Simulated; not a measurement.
# Bi2O4BrEr, a composed functional: a self-consistent calculation at fixed positions

Program: an electronic-structure code (development build), plane waves with its own PAW datasets. The cell is strained, with displaced atoms. It was generated, and needn't be a real material.

## Input

Lengths are in Å, energies in eV and positions fractional. Keys for the starting density, mixing and convergence are left out.

```yaml
crystal:
  lattice:
    - [3.967389, 0.059873, 0.077246]
    - [0.059873, 3.797389, -0.003553]
    - [0.182957, -0.008416, 8.934141]
  atoms:
    - { symbol: Bi, position: [0.497179, 0.491923, 0.724776] }
    - { symbol: Bi, position: [0.488532, 0.502061, 0.272228] }
    - { symbol: O, position: [0.499653, 0.981111, 0.846778] }
    - { symbol: O, position: [0.990652, 0.512483, 0.857896] }
    - { symbol: O, position: [0.516221, 0.006328, 0.154435] }
    - { symbol: O, position: [0.00899, 0.487011, 0.153398] }
    - { symbol: Br, position: [0.992831, 0.006771, 0.503827] }
    - { symbol: Er, position: [0.994556, 0.019402, 0.004796] }
kpoints:
  mp_grid: { grid: [5, 5, 2], shift: [0.0, 0.5, 0.5] }
magnetization:
  spin_polarized: false
scf:
  occupations: { method: fermi_dirac, width: 0.0112 }
  lower_state_search: "off"
hamiltonian:
  pseudopotentials: { kind: paw }
  xc: { exchange: rpbe, correlation: vwn5 }
basis:
  ecutwfc: 420
```

## Result

- Free energy: -42341.6302 eV per cell, -5292.7038 eV per atom (its zero depends on the PAW datasets)
- Energy extrapolated to zero smearing: -42341.6226 eV per cell
- Valence electrons: 83
- k-points at the start of the run: 25
- Spin: not polarised

Electrons near each atom are the smooth valence density's integral over a sphere (radii in Å: Bi 1.40, O 0.95, Br 1.40, Er 1.40). The spheres may overlap, only waves up to 11 Å⁻¹ are summed, and the values aren't ionic charges.

| Atom | Electrons |
|---|---|
| Bi 1 | 12.74 |
| Bi 2 | 12.80 |
| O 3 | 5.75 |
| O 4 | 5.72 |
| O 5 | 5.78 |
| O 6 | 5.76 |
| Br 7 | 6.18 |
| Er 8 | 20.07 |

Long-wave Fourier components of the smooth valence density, as its integral over the cell times exp(-iG·r), in electrons:

| h k l | d, Å | Re | Im |
|---|---|---|---|
| 0 0 1 | 8.929 | 23.9 | -0.77 |
| 0 0 2 | 4.464 | -4.89 | -1.41 |
| 1 0 0 | 3.963 | 1.41 | 0.41 |
| 0 1 0 | 3.796 | 1.33 | -2.16 |
| 1 0 1 | 3.678 | 15.0 | 0.19 |
| 1 0 -1 | 3.570 | 15.9 | 1.40 |
| 0 1 -1 | 3.497 | 15.3 | -1.29 |
| 0 1 1 | 3.490 | 13.8 | -1.65 |
| 1 0 2 | 3.025 | 33.4 | 0.56 |
| 0 0 3 | 2.976 | 1.08 | 0.11 |
| 1 0 -2 | 2.907 | 32.1 | 1.71 |
| 0 1 -2 | 2.896 | 32.2 | -0.72 |
| 0 1 2 | 2.888 | 28.9 | -2.53 |
| 1 1 0 | 2.785 | 13.4 | -0.21 |

This state isn't known to be the ground state.
